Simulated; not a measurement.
# MoLuBa2O6, LDA +U with spin-orbit coupling: a self-consistent calculation at fixed positions

Program: an electronic-structure code (development build), plane waves with its own PAW datasets. The cell is a known structure type with other elements put in, at an estimated volume. It was generated, and needn't be a real material.

## Input

Lengths are in Å, energies in eV and positions fractional. Keys for the starting density, mixing and convergence are left out.

```yaml
crystal:
  lattice:
    - [0.0, 4.19281428, 4.19281428]
    - [4.19281428, 0.0, 4.19281428]
    - [4.19281428, 4.19281428, 0.0]
  atoms:
    - { symbol: Mo, position: [0.0, 0.0, 0.0] }
    - { symbol: Lu, position: [0.5, 0.5, 0.5] }
    - { symbol: Ba, position: [0.25, 0.25, 0.25] }
    - { symbol: Ba, position: [0.75, 0.75, 0.75] }
    - { symbol: O, position: [0.762353619, 0.237646381, 0.237646381] }
    - { symbol: O, position: [0.237646381, 0.762353619, 0.762353619] }
    - { symbol: O, position: [0.237646381, 0.762353619, 0.237646381] }
    - { symbol: O, position: [0.762353619, 0.237646381, 0.762353619] }
    - { symbol: O, position: [0.237646381, 0.237646381, 0.762353619] }
    - { symbol: O, position: [0.762353619, 0.762353619, 0.237646381] }
kpoints:
  mp_grid: { grid: [4, 4, 4], shift: [0.0, 0.0, 0.0] }
magnetization:
  noncollinear: true
  spin_orbit: true
scf:
  occupations: { method: fermi_dirac, width: 0.0173 }
hamiltonian:
  pseudopotentials: { kind: paw_fr }
  xc: lda
  hubbard:
    projectors: all-electron-ortho-atomic
    sites: [{ species: Mo, l: d, u_eff: 3.89 }]
    double_counting: amf
basis:
  ecutwfc: 420
```

## Result

- Free energy: -34267.5265 eV per cell, -3426.7526 eV per atom (its zero depends on the PAW datasets)
- Energy extrapolated to zero smearing: -34267.5248 eV per cell
- Valence electrons: 95
- k-points at the start of the run: 36 (the crystal's symmetry wasn't imposed)
- Spin: spinor wavefunctions, with every site's spin moment under 0.01 μB

Electrons near each atom are the smooth valence density's integral over a sphere (radii in Å: Mo 1.40, Lu 1.40, Ba 1.40, O 0.95). The spheres may overlap, only waves up to 11 Å⁻¹ are summed, and the values aren't ionic charges.

| Atom | Electrons |
|---|---|
| Mo 1 | 13.25 |
| Lu 2 | 23.27 |
| Ba 3 | 7.34 |
| Ba 4 | 7.34 |
| O 5 | 5.66 |
| O 6 | 5.66 |
| O 7 | 5.67 |
| O 8 | 5.67 |
| O 9 | 5.67 |
| O 10 | 5.67 |

Eigenvalues of the Hubbard occupation matrices (spin and orbital together):

- Mo 1 4d: 0.34 0.34 0.35 0.35 0.38 0.38 0.39 0.39 0.65 0.65

Long-wave Fourier components of the smooth valence density, as its integral over the cell times exp(-iG·r), in electrons:

| h k l | d, Å | Re | Im |
|---|---|---|---|
| 0 0 1 | 4.841 | -7.92 | 0.00 |
| 0 1 0 | 4.841 | -7.92 | 0.00 |
| 1 0 0 | 4.841 | -7.92 | 0.00 |
| 1 1 1 | 4.841 | -7.92 | 0.00 |
| 0 1 1 | 4.193 | 29.5 | 0.00 |
| 1 0 1 | 4.193 | 29.6 | 0.00 |
| 1 1 0 | 4.193 | 29.6 | 0.00 |
| 0 1 -1 | 2.965 | 22.5 | 0.00 |
| 1 0 -1 | 2.965 | 22.5 | 0.00 |
| 1 1 2 | 2.965 | 22.5 | 0.00 |
| 1 2 1 | 2.965 | 22.5 | 0.00 |
| 1 -1 0 | 2.965 | 22.5 | 0.00 |
| 2 1 1 | 2.965 | 22.5 | 0.00 |
| 0 1 2 | 2.528 | -9.86 | 0.00 |

A later search on this cell and these settings reached a state 29 meV per atom lower, so the state above isn't the ground state.
